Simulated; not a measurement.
# Zn2Tl2Ba2, PBE0: a self-consistent calculation at fixed positions

Program: an electronic-structure code (development build), plane waves with its own PAW datasets. The cell is a known structure type with other elements put in, at an estimated volume. It was generated, and needn't be a real material.

## Input

Lengths are in Å, energies in eV and positions fractional. Keys for the starting density, mixing and convergence are left out.

```yaml
crystal:
  lattice:
    - [4.819809, 0.0, 0.0]
    - [-2.409905, 4.174079, 0.0]
    - [0.0, 0.0, 9.760088]
  atoms:
    - { symbol: Zn, position: [0.3333, 0.6667, 0.75] }
    - { symbol: Zn, position: [0.6666, 0.3333, 0.25] }
    - { symbol: Tl, position: [0.3333, 0.6667, 0.25] }
    - { symbol: Tl, position: [0.6666, 0.3333, 0.75] }
    - { symbol: Ba, position: [0.0, 0.0, 0.0] }
    - { symbol: Ba, position: [0.0, 0.0, 0.5] }
kpoints:
  mp_grid: { grid: [3, 3, 1], shift: [0, 0, 0] }
magnetization:
  spin_polarized: false
scf:
  occupations: { method: fermi_dirac }
hamiltonian:
  pseudopotentials: { kind: paw }
  xc: pbe0
basis:
  ecutwfc: 420
```

## Result

The hybrid ran on the mesh above. Its free energy and density were then corrected to a 4×4×2 mesh, by adding the change that a PBE run showed between the two meshes.

- Free energy: -41435.4577 eV per cell, -6905.9096 eV per atom (its zero depends on the PAW datasets)
- Valence electrons: 70
- k-points at the start of the run: 4
- Spin: not polarised

Electrons near each atom are the smooth valence density's integral over a sphere (radii in Å: Zn 1.40, Tl 1.40, Ba 1.40). The spheres may overlap, only waves up to 11 Å⁻¹ are summed, and the values aren't ionic charges.

| Atom | Electrons |
|---|---|
| Zn 1 | 11.10 |
| Zn 2 | 11.10 |
| Tl 3 | 11.38 |
| Tl 4 | 11.38 |
| Ba 5 | 7.36 |
| Ba 6 | 7.36 |

Long-wave Fourier components of the smooth valence density, as its integral over the cell times exp(-iG·r), in electrons:

| h k l | d, Å | Re | Im |
|---|---|---|---|
| 0 0 2 | 4.880 | -28.3 | 0.00 |
| 0 1 0 | 4.174 | -8.25 | 0.00 |
| 1 0 0 | 4.174 | -8.22 | -0.01 |
| 1 -1 0 | 4.174 | -8.22 | -0.01 |
| 0 1 1 | 3.838 | -1.41 | 0.00 |
| 0 1 -1 | 3.838 | 1.41 | 0.00 |
| 1 0 1 | 3.838 | 1.39 | 0.00 |
| 1 0 -1 | 3.838 | -1.39 | 0.00 |
| 1 -1 1 | 3.838 | -1.39 | 0.00 |
| 1 -1 -1 | 3.838 | 1.39 | 0.00 |
| 0 1 2 | 3.172 | 23.4 | 0.00 |
| 0 1 -2 | 3.172 | 23.4 | 0.00 |
| 1 0 2 | 3.172 | 23.5 | 0.01 |
| 1 0 -2 | 3.172 | 23.5 | 0.01 |

This state isn't known to be the ground state.
